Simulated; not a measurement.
# HoSn3, PBE: a self-consistent calculation at fixed positions

Program: an electronic-structure code (development build), plane waves with its own PAW datasets. The cell is strained, with displaced atoms. It was generated, and needn't be a real material.

## Input

Lengths are in Å, energies in eV and positions fractional. Keys for the starting density, mixing and convergence are left out.

```yaml
crystal:
  lattice:
    - [4.549208, 0.029981, -0.01586]
    - [0.029981, 4.454388, 0.045241]
    - [-0.01586, 0.045241, 4.582529]
  atoms:
    - { symbol: Ho, position: [0.031926, 0.017781, 0.95737], spin: 4.0 }
    - { symbol: Sn, position: [0.977926, 0.484754, 0.545632], spin: 0.0 }
    - { symbol: Sn, position: [0.444245, 0.97439, 0.560385], spin: 0.0 }
    - { symbol: Sn, position: [0.456205, 0.535502, 0.039436], spin: 0.0 }
kpoints:
  mp_grid: { grid: [4, 4, 4], shift: [0.5, 0.5, 0.0] }
magnetization:
  spin_polarized: true
scf:
  occupations: { method: fermi_dirac }
hamiltonian:
  pseudopotentials: { kind: paw }
  xc: pbe
basis:
  ecutwfc: 420
```

## Result

- Free energy: -29391.9794 eV per cell, -7347.9948 eV per atom (its zero depends on the PAW datasets)
- Energy extrapolated to zero smearing: -29391.9129 eV per cell
- Valence electrons: 63
- k-points at the start of the run: 32
- Spin: collinear
- Total spin moment of the cell: about 3.5 μB

Electrons near each atom are the smooth valence density's integral over a sphere (radii in Å: Ho 1.40, Sn 1.40). The spheres may overlap, only waves up to 11 Å⁻¹ are summed, and the values aren't ionic charges. The spin moments are the program's own, from other spheres that don't overlap.

| Atom | Electrons | Spin moment, μB |
|---|---|---|
| Ho 1 | 19.18 | 3.44 |
| Sn 2 | 12.36 | 0.00 |
| Sn 3 | 12.43 | 0.00 |
| Sn 4 | 12.37 | 0.00 |

Long-wave Fourier components of the smooth valence density, as its integral over the cell times exp(-iG·r), in electrons:

| h k l | d, Å | Re | Im |
|---|---|---|---|
| 0 0 1 | 4.582 | 6.43 | 8.93 |
| 1 0 0 | 4.549 | 6.76 | -8.53 |
| 0 1 0 | 4.453 | 6.19 | 1.15 |
| 1 0 -1 | 3.240 | 3.62 | -8.68 |
| 0 1 1 | 3.226 | 6.30 | 6.44 |
| 1 0 1 | 3.217 | 5.57 | 1.75 |
| 1 1 0 | 3.204 | 6.13 | -10.2 |
| 0 1 -1 | 3.162 | 4.99 | -6.67 |
| 1 -1 0 | 3.161 | 4.50 | 0.80 |
| 1 1 1 | 2.637 | 33.8 | -1.37 |
| 1 -1 -1 | 2.626 | 29.5 | 6.74 |
| 1 1 -1 | 2.614 | 27.7 | 4.51 |
| 1 -1 1 | 2.579 | 32.4 | 0.86 |
| 0 0 2 | 2.291 | 24.4 | -5.01 |

This state isn't known to be the ground state. An open f shell has many self-consistent states, and a run often ends in a higher one.
